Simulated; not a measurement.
# Lu6HSb2, r2SCAN: a self-consistent calculation at fixed positions

Program: an electronic-structure code (development build), plane waves with its own PAW datasets. The cell is a known structure type with other elements put in, then strained and with its atoms displaced. It was generated, and needn't be a real material.

## Input

Lengths are in Å, energies in eV and positions fractional. Keys for the starting density, mixing and convergence are left out.

```yaml
crystal:
  lattice:
    - [3.766484, 6.513308, 0.146847]
    - [-3.667758, 6.456308, -0.029025]
    - [0.094486, 0.036546, 4.116863]
  atoms:
    - { symbol: Lu, position: [0.235087, 0.763754, 0.9963] }
    - { symbol: Lu, position: [0.763508, 0.999411, 0.001317] }
    - { symbol: Lu, position: [0.993608, 0.246441, 0.995322] }
    - { symbol: H, position: [0.003369, 0.004098, 0.498011] }
    - { symbol: Lu, position: [0.605019, 0.385952, 0.480805] }
    - { symbol: Lu, position: [0.394749, 0.996877, 0.500104] }
    - { symbol: Lu, position: [0.99938, 0.599997, 0.495934] }
    - { symbol: Sb, position: [0.329409, 0.338408, 0.998989] }
    - { symbol: Sb, position: [0.668192, 0.663702, 0.992513] }
kpoints:
  mp_grid: { grid: [3, 3, 5], shift: [0.0, 0.0, 0.0] }
magnetization:
  spin_polarized: false
scf:
  occupations: { method: fermi_dirac }
  lower_state_search: "off"
hamiltonian:
  pseudopotentials: { kind: paw }
  xc: r2scan
basis:
  ecutwfc: 500
```

## Result

- Free energy: -101478.7543 eV per cell, -11275.4171 eV per atom (its zero depends on the PAW datasets)
- Energy extrapolated to zero smearing: -101478.5824 eV per cell
- Valence electrons: 181
- k-points at the start of the run: 23
- Spin: not polarised

Electrons near each atom are the smooth valence density's integral over a sphere (radii in Å: Lu 1.40, H 0.66, Sb 1.40). The spheres may overlap, only waves up to 11 Å⁻¹ are summed, and the values aren't ionic charges.

| Atom | Electrons |
|---|---|
| Lu 1 | 23.03 |
| Lu 2 | 23.03 |
| Lu 3 | 23.06 |
| H 4 | 0.53 |
| Lu 5 | 22.92 |
| Lu 6 | 22.90 |
| Lu 7 | 22.93 |
| Sb 8 | 13.47 |
| Sb 9 | 13.47 |

Long-wave Fourier components of the smooth valence density, as its integral over the cell times exp(-iG·r), in electrons:

| h k l | d, Å | Re | Im |
|---|---|---|---|
| 1 0 0 | 6.486 | 1.70 | 0.88 |
| 1 1 0 | 6.484 | 0.47 | 0.35 |
| 0 1 0 | 6.405 | -0.46 | -1.05 |
| 0 0 1 | 4.113 | 21.6 | -1.44 |
| 2 1 0 | 3.760 | -20.6 | 5.78 |
| 1 -1 0 | 3.714 | -23.1 | -6.38 |
| 1 2 0 | 3.712 | -17.0 | -7.46 |
| 1 0 1 | 3.554 | 24.0 | 2.35 |
| 0 1 -1 | 3.511 | 21.4 | -0.81 |
| 1 1 1 | 3.501 | 23.3 | -1.76 |
| 1 1 -1 | 3.446 | 20.3 | 1.60 |
| 0 1 1 | 3.413 | 18.3 | 2.57 |
| 1 0 -1 | 3.399 | 20.3 | -0.84 |
| 2 0 0 | 3.243 | -0.02 | 1.09 |

This state isn't known to be the ground state.
